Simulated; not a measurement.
# Sn4Mn4Ni8, PBE: a self-consistent calculation at fixed positions

Program: an electronic-structure code (development build), plane waves with its own PAW datasets. The cell is a slab in vacuum. It was generated, and needn't be a real material.

## Input

Lengths are in Å, energies in eV and positions fractional. Keys for the starting density, mixing and convergence are left out.

```yaml
crystal:
  lattice:
    - [4.450386, 0.0, 0.0]
    - [2.195877, 3.770875, 0.0]
    - [0.0, 0.0, 22.745459]
  atoms:
    - { symbol: Sn, position: [0.578042, 0.636386, 0.056715] }
    - { symbol: Sn, position: [0.91718, 0.935428, 0.208117] }
    - { symbol: Sn, position: [0.344624, 0.251976, 0.363768] }
    - { symbol: Sn, position: [0.673551, 0.537769, 0.518214] }
    - { symbol: Mn, position: [0.291921, 0.283687, 0.130518] }
    - { symbol: Mn, position: [0.698728, 0.593343, 0.290522] }
    - { symbol: Mn, position: [0.987117, 0.92523, 0.43253] }
    - { symbol: Mn, position: [0.230539, 0.327841, 0.596999] }
    - { symbol: Ni, position: [0.260203, 0.291183, 0.019727] }
    - { symbol: Ni, position: [0.620366, 0.601404, 0.174799] }
    - { symbol: Ni, position: [0.941551, 0.941537, 0.331295] }
    - { symbol: Ni, position: [0.29167, 0.288761, 0.467782] }
    - { symbol: Ni, position: [0.981978, 0.868384, 0.092953] }
    - { symbol: Ni, position: [0.351856, 0.218315, 0.247841] }
    - { symbol: Ni, position: [0.635863, 0.590335, 0.407043] }
    - { symbol: Ni, position: [0.008959, 0.903468, 0.557713] }
kpoints:
  mp_grid: { grid: [5, 5, 1], shift: [0.0, 0.5, 0.0] }
magnetization:
  spin_polarized: false
scf:
  occupations: { method: fermi_dirac }
  lower_state_search: "off"
hamiltonian:
  pseudopotentials: { kind: paw }
  xc: pbe
basis:
  ecutwfc: 420
```

## Result

- Free energy: -86400.7870 eV per cell, -5400.0492 eV per atom (its zero depends on the PAW datasets)
- Energy extrapolated to zero smearing: -86400.1402 eV per cell
- Valence electrons: 260
- k-points at the start of the run: 13
- Spin: not polarised

Electrons near each atom are the smooth valence density's integral over a sphere (radii in Å: Sn 1.40, Mn 1.40, Ni 1.38). The spheres may overlap, only waves up to 11 Å⁻¹ are summed, and the values aren't ionic charges.

| Atom | Electrons |
|---|---|
| Sn 1 | 12.39 |
| Sn 2 | 12.44 |
| Sn 3 | 12.53 |
| Sn 4 | 12.36 |
| Mn 5 | 14.35 |
| Mn 6 | 14.40 |
| Mn 7 | 14.49 |
| Mn 8 | 14.03 |
| Ni 9 | 17.36 |
| Ni 10 | 17.66 |
| Ni 11 | 17.82 |
| Ni 12 | 17.69 |
| Ni 13 | 17.69 |
| Ni 14 | 17.68 |
| Ni 15 | 17.73 |
| Ni 16 | 17.52 |

Long-wave Fourier components of the smooth valence density, as its integral over the cell times exp(-iG·r), in electrons:

| h k l | d, Å | Re | Im |
|---|---|---|---|
| 0 0 1 | 22.745 | -42.5 | -119 |
| 0 0 2 | 11.373 | 33.8 | -24.2 |
| 0 0 3 | 7.582 | -12.6 | -17.5 |
| 0 0 4 | 5.686 | -2.48 | -25.3 |
| 0 0 5 | 4.549 | 15.1 | -6.14 |
| 1 0 0 | 3.846 | 5.64 | -14.4 |
| 1 1 0 | 3.820 | -15.3 | 17.6 |
| 1 0 1 | 3.792 | -0.08 | 4.65 |
| 1 0 -1 | 3.792 | -26.5 | -15.8 |
| 0 0 6 | 3.791 | -17.8 | -10.4 |
| 0 1 0 | 3.771 | -6.94 | -7.86 |
| 1 1 1 | 3.767 | -9.79 | 2.20 |
| 1 1 -1 | 3.767 | -14.5 | -7.02 |
| 0 1 1 | 3.720 | 1.78 | 0.72 |

This state isn't known to be the ground state.
